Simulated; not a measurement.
# La3I3Sn, a composed functional: a self-consistent calculation at fixed positions

Program: an electronic-structure code (development build), plane waves with its own PAW datasets. The cell is a slab in vacuum. It was generated, and needn't be a real material.

## Input

Lengths are in Å, energies in eV and positions fractional. Keys for the starting density, mixing and convergence are left out.

```yaml
crystal:
  lattice:
    - [6.281888, 0.0, 0.0]
    - [-0.040674, -6.256411, 0.0]
    - [0.0, 0.0, 20.23326698]
  atoms:
    - { symbol: La, position: [0.496901, 0.024453, 0.42517181] }
    - { symbol: La, position: [0.004238, 0.515345, 0.42166814] }
    - { symbol: La, position: [0.517971, 0.521565, 0.57852406] }
    - { symbol: I, position: [0.514899, 0.009979, 0.57989978] }
    - { symbol: I, position: [0.986544, 0.017896, 0.4247304] }
    - { symbol: I, position: [0.997894, 0.509304, 0.57907214] }
    - { symbol: Sn, position: [0.508862, 0.482548, 0.42010023] }
kpoints:
  mp_grid: { grid: [3, 3, 1], shift: [0.5, 0.0, 0.0] }
magnetization:
  spin_polarized: false
scf:
  occupations: { method: fermi_dirac }
  lower_state_search: "off"
hamiltonian:
  pseudopotentials: { kind: paw }
  xc: { exchange: b88, correlation: pbe }
efield:
  axis: 3
  dipole_correction: true
  amplitude: -0.254
basis:
  ecutwfc: 420
```

## Result

- Free energy: -47478.4322 eV per cell, -6782.6332 eV per atom (its zero depends on the PAW datasets)
- Energy extrapolated to zero smearing: -47478.3351 eV per cell
- Valence electrons: 98
- k-points at the start of the run: 5
- Spin: not polarised

Electrons near each atom are the smooth valence density's integral over a sphere (radii in Å: La 1.40, I 1.40, Sn 1.40). The spheres may overlap, only waves up to 11 Å⁻¹ are summed, and the values aren't ionic charges.

| Atom | Electrons |
|---|---|
| La 1 | 8.28 |
| La 2 | 8.24 |
| La 3 | 8.26 |
| I 4 | 15.19 |
| I 5 | 15.21 |
| I 6 | 15.18 |
| Sn 7 | 12.43 |

Long-wave Fourier components of the smooth valence density, as its integral over the cell times exp(-iG·r), in electrons:

| h k l | d, Å | Re | Im |
|---|---|---|---|
| 0 0 1 | 20.233 | -85.0 | -2.98 |
| 0 0 2 | 10.117 | 50.9 | 5.07 |
| 0 0 3 | 6.744 | -8.53 | -5.86 |
| 1 0 0 | 6.282 | -5.80 | 4.10 |
| 0 1 0 | 6.256 | -5.87 | -2.44 |
| 1 0 1 | 5.999 | 4.37 | -8.20 |
| 1 0 -1 | 5.999 | 5.29 | 1.08 |
| 0 1 1 | 5.977 | 2.73 | -2.09 |
| 0 1 -1 | 5.977 | 6.87 | 6.36 |
| 1 0 2 | 5.337 | -1.65 | 10.0 |
| 1 0 -2 | 5.337 | -3.15 | -5.73 |
| 0 1 2 | 5.321 | 1.35 | 6.05 |
| 0 1 -2 | 5.321 | -5.66 | -8.70 |
| 0 0 4 | 5.058 | -28.5 | 5.46 |

This state isn't known to be the ground state.
